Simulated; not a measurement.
# Pb4Mg4Sc2, r2SCAN: a self-consistent calculation at fixed positions

Program: an electronic-structure code (development build), plane waves with its own PAW datasets. The cell is a known structure type with other elements put in, then strained and with its atoms displaced. It was generated, and needn't be a real material.

## Input

Lengths are in Å, energies in eV and positions fractional. Keys for the starting density, mixing and convergence are left out.

```yaml
crystal:
  lattice:
    - [4.790811, 0.060283, -0.057582]
    - [0.060283, 4.81004, 0.039073]
    - [-0.139464, 0.094636, 11.527429]
  atoms:
    - { symbol: Pb, position: [0.988512, 0.505157, 0.867676] }
    - { symbol: Pb, position: [0.494645, 0.995645, 0.127197] }
    - { symbol: Mg, position: [0.995075, 0.98816, 0.996461] }
    - { symbol: Mg, position: [0.501049, 0.496695, 0.996518] }
    - { symbol: Mg, position: [0.980418, 0.475445, 0.628422] }
    - { symbol: Mg, position: [0.508597, 0.007058, 0.374612] }
    - { symbol: Sc, position: [0.983762, 0.503477, 0.258263] }
    - { symbol: Sc, position: [0.500106, 0.978562, 0.749751] }
    - { symbol: Pb, position: [0.008598, 0.998161, 0.506482] }
    - { symbol: Pb, position: [0.504746, 0.483255, 0.496689] }
kpoints:
  mp_grid: { grid: [4, 4, 2], shift: [0.0, 0.5, 0.5] }
magnetization:
  spin_polarized: false
scf:
  occupations: { method: gaussian, width: 0.0683 }
  lower_state_search: "off"
hamiltonian:
  pseudopotentials: { kind: paw }
  xc: r2scan
basis:
  ecutwfc: 500
```

## Result

- Free energy: -59669.3227 eV per cell, -5966.9323 eV per atom (its zero depends on the PAW datasets)
- Energy extrapolated to zero smearing: -59669.3079 eV per cell
- Valence electrons: 118
- k-points at the start of the run: 16
- Spin: not polarised

Electrons near each atom are the smooth valence density's integral over a sphere (radii in Å: Pb 1.40, Mg 1.40, Sc 1.40). The spheres may overlap, only waves up to 11 Å⁻¹ are summed, and the values aren't ionic charges.

| Atom | Electrons |
|---|---|
| Pb 1 | 12.26 |
| Pb 2 | 12.23 |
| Mg 3 | 8.93 |
| Mg 4 | 8.93 |
| Mg 5 | 9.06 |
| Mg 6 | 9.03 |
| Sc 7 | 9.14 |
| Sc 8 | 9.15 |
| Pb 9 | 12.21 |
| Pb 10 | 12.22 |

Long-wave Fourier components of the smooth valence density, as its integral over the cell times exp(-iG·r), in electrons:

| h k l | d, Å | Re | Im |
|---|---|---|---|
| 0 0 1 | 11.524 | -3.09 | 1.13 |
| 0 0 2 | 5.762 | 20.9 | 1.20 |
| 0 1 0 | 4.808 | 0.07 | -0.23 |
| 1 0 0 | 4.789 | -0.15 | 2.85 |
| 0 1 1 | 4.464 | 0.07 | -7.13 |
| 1 0 -1 | 4.461 | -0.14 | -11.6 |
| 0 1 -1 | 4.411 | 0.76 | 13.0 |
| 1 0 1 | 4.384 | -0.88 | 11.0 |
| 0 0 3 | 3.841 | -4.85 | 0.49 |
| 1 0 -2 | 3.728 | -0.26 | -3.36 |
| 0 1 2 | 3.723 | 0.04 | -6.42 |
| 0 1 -2 | 3.662 | 1.78 | 3.13 |
| 1 0 2 | 3.639 | -1.39 | 1.62 |
| 1 1 0 | 3.437 | -13.5 | -2.50 |

This state isn't known to be the ground state.
